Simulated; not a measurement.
# Sr2Si2Sb2, PBE: a self-consistent calculation at fixed positions

Program: an electronic-structure code (development build), plane waves with its own PAW datasets. The cell is a known structure type with other elements put in, at an estimated volume. It was generated, and needn't be a real material.

## Input

Lengths are in Å, energies in eV and positions fractional. Keys for the starting density, mixing and convergence are left out.

```yaml
crystal:
  lattice:
    - [4.290673, 0.0, 0.0]
    - [0.0, 4.290673, 0.0]
    - [0.0, 0.0, 8.294713]
  atoms:
    - { symbol: Sr, position: [0.0, 0.5, 0.2] }
    - { symbol: Sr, position: [0.5, 0.0, 0.8] }
    - { symbol: Si, position: [0.0, 0.0, 0.0] }
    - { symbol: Si, position: [0.5, 0.5, 0.0] }
    - { symbol: Sb, position: [0.0, 0.5, 0.7] }
    - { symbol: Sb, position: [0.5, 0.0, 0.3] }
kpoints:
  mp_grid: { grid: [4, 4, 2], shift: [0.0, 0.0, 0.5] }
magnetization:
  spin_polarized: false
scf:
  occupations: { method: methfessel_paxton, width: 0.0693 }
  lower_state_search: "off"
hamiltonian:
  pseudopotentials: { kind: paw }
  xc: pbe
basis:
  ecutwfc: 420
```

## Result

- Free energy: -21325.8444 eV per cell, -3554.3074 eV per atom (its zero depends on the PAW datasets)
- Energy extrapolated to zero smearing: -21325.8403 eV per cell
- Valence electrons: 58
- k-points at the start of the run: 6
- Spin: not polarised

Electrons near each atom are the smooth valence density's integral over a sphere (radii in Å: Sr 1.40, Si 1.40, Sb 1.40). The spheres may overlap, only waves up to 11 Å⁻¹ are summed, and the values aren't ionic charges.

| Atom | Electrons |
|---|---|
| Sr 1 | 8.41 |
| Sr 2 | 8.41 |
| Si 3 | 3.25 |
| Si 4 | 3.25 |
| Sb 5 | 13.05 |
| Sb 6 | 13.05 |

Long-wave Fourier components of the smooth valence density, as its integral over the cell times exp(-iG·r), in electrons:

| h k l | d, Å | Re | Im |
|---|---|---|---|
| 0 0 1 | 8.295 | 3.73 | 0.00 |
| 0 0 2 | 4.147 | -24.2 | 0.00 |
| 0 1 1 | 3.811 | 0.00 | -8.75 |
| 0 1 -1 | 3.811 | 0.00 | 8.75 |
| 1 0 1 | 3.811 | 0.00 | 8.75 |
| 1 0 -1 | 3.811 | 0.00 | -8.75 |
| 1 1 0 | 3.034 | -24.9 | 0.00 |
| 1 -1 0 | 3.034 | -24.9 | 0.00 |
| 0 1 2 | 2.982 | 0.00 | 15.8 |
| 0 1 -2 | 2.982 | 0.00 | -15.8 |
| 1 0 2 | 2.982 | 0.00 | -15.8 |
| 1 0 -2 | 2.982 | 0.00 | 15.8 |
| 1 1 1 | 2.849 | 4.20 | 0.00 |
| 1 1 -1 | 2.849 | 4.20 | 0.00 |

This state isn't known to be the ground state.
